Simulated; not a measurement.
# Ti4Cl11, a composed functional: a self-consistent calculation at fixed positions

Program: an electronic-structure code (development build), plane waves with its own PAW datasets. The cell is a crystal's, with a point defect. It was generated, and needn't be a real material.

## Input

Lengths are in Å, energies in eV and positions fractional. Keys for the starting density, mixing and convergence are left out.

```yaml
crystal:
  lattice:
    - [2.933323, 5.211206, -0.005992]
    - [-2.924516, 5.206121, -0.011266]
    - [0.010061, -0.019007, 11.457667]
  atoms:
    - { symbol: Ti, position: [0.992976, 0.998574, 0.750766] }
    - { symbol: Ti, position: [0.000428, 0.990468, 0.255965] }
    - { symbol: Ti, position: [0.667106, 0.670726, 0.756026] }
    - { symbol: Ti, position: [0.34218, 0.331866, 0.245959] }
    - { symbol: Cl, position: [0.986813, 0.32787, 0.63333] }
    - { symbol: Cl, position: [0.661268, 0.002169, 0.629121] }
    - { symbol: Cl, position: [0.34552, 0.673471, 0.633626] }
    - { symbol: Cl, position: [0.321946, 0.0015, 0.868829] }
    - { symbol: Cl, position: [0.996716, 0.673609, 0.870249] }
    - { symbol: Cl, position: [0.015226, 0.658656, 0.363713] }
    - { symbol: Cl, position: [0.340274, 0.00156, 0.367641] }
    - { symbol: Cl, position: [0.665197, 0.330914, 0.371946] }
    - { symbol: Cl, position: [0.332397, 0.666634, 0.128465] }
    - { symbol: Cl, position: [0.666512, 0.000153, 0.127562] }
    - { symbol: Cl, position: [0.028103, 0.316737, 0.128812] }
kpoints:
  mp_grid: { grid: [4, 4, 2], shift: [0.0, 0.0, 0.0] }
magnetization:
  spin_polarized: false
scf:
  occupations: { method: fermi_dirac }
  lower_state_search: "off"
hamiltonian:
  pseudopotentials: { kind: paw }
  xc: { exchange: r2scan, correlation: pbe }
basis:
  ecutwfc: 500
```

## Result

- Free energy: -21962.7315 eV per cell, -1464.1821 eV per atom (its zero depends on the PAW datasets)
- Energy extrapolated to zero smearing: -21962.4707 eV per cell
- Valence electrons: 125
- k-points at the start of the run: 20
- Spin: not polarised

Electrons near each atom are the smooth valence density's integral over a sphere (radii in Å: Ti 1.40, Cl 1.28). The spheres may overlap, only waves up to 11 Å⁻¹ are summed, and the values aren't ionic charges.

| Atom | Electrons |
|---|---|
| Ti 1 | 10.88 |
| Ti 2 | 10.92 |
| Ti 3 | 10.88 |
| Ti 4 | 11.03 |
| Cl 5 | 6.32 |
| Cl 6 | 6.28 |
| Cl 7 | 6.31 |
| Cl 8 | 6.32 |
| Cl 9 | 6.33 |
| Cl 10 | 6.35 |
| Cl 11 | 6.30 |
| Cl 12 | 6.31 |
| Cl 13 | 6.31 |
| Cl 14 | 6.31 |
| Cl 15 | 6.31 |

Long-wave Fourier components of the smooth valence density, as its integral over the cell times exp(-iG·r), in electrons:

| h k l | d, Å | Re | Im |
|---|---|---|---|
| 0 0 1 | 11.458 | -3.74 | -4.74 |
| 0 0 2 | 5.729 | -44.7 | -4.92 |
| 1 1 0 | 5.209 | 4.64 | 0.90 |
| 1 0 0 | 5.110 | 11.5 | -5.04 |
| 0 1 0 | 5.102 | 13.6 | 5.00 |
| 1 1 -1 | 4.748 | -22.3 | 3.94 |
| 1 1 1 | 4.736 | 13.1 | -3.02 |
| 1 0 -1 | 4.667 | 16.3 | -6.47 |
| 1 0 1 | 4.667 | -12.1 | -1.55 |
| 0 1 -1 | 4.667 | 20.7 | 1.28 |
| 0 1 1 | 4.655 | -17.8 | 5.69 |
| 1 1 -2 | 3.860 | -8.08 | 2.82 |
| 1 1 2 | 3.848 | -8.00 | -4.75 |
| 0 0 3 | 3.819 | 3.79 | -3.44 |

This state isn't known to be the ground state.
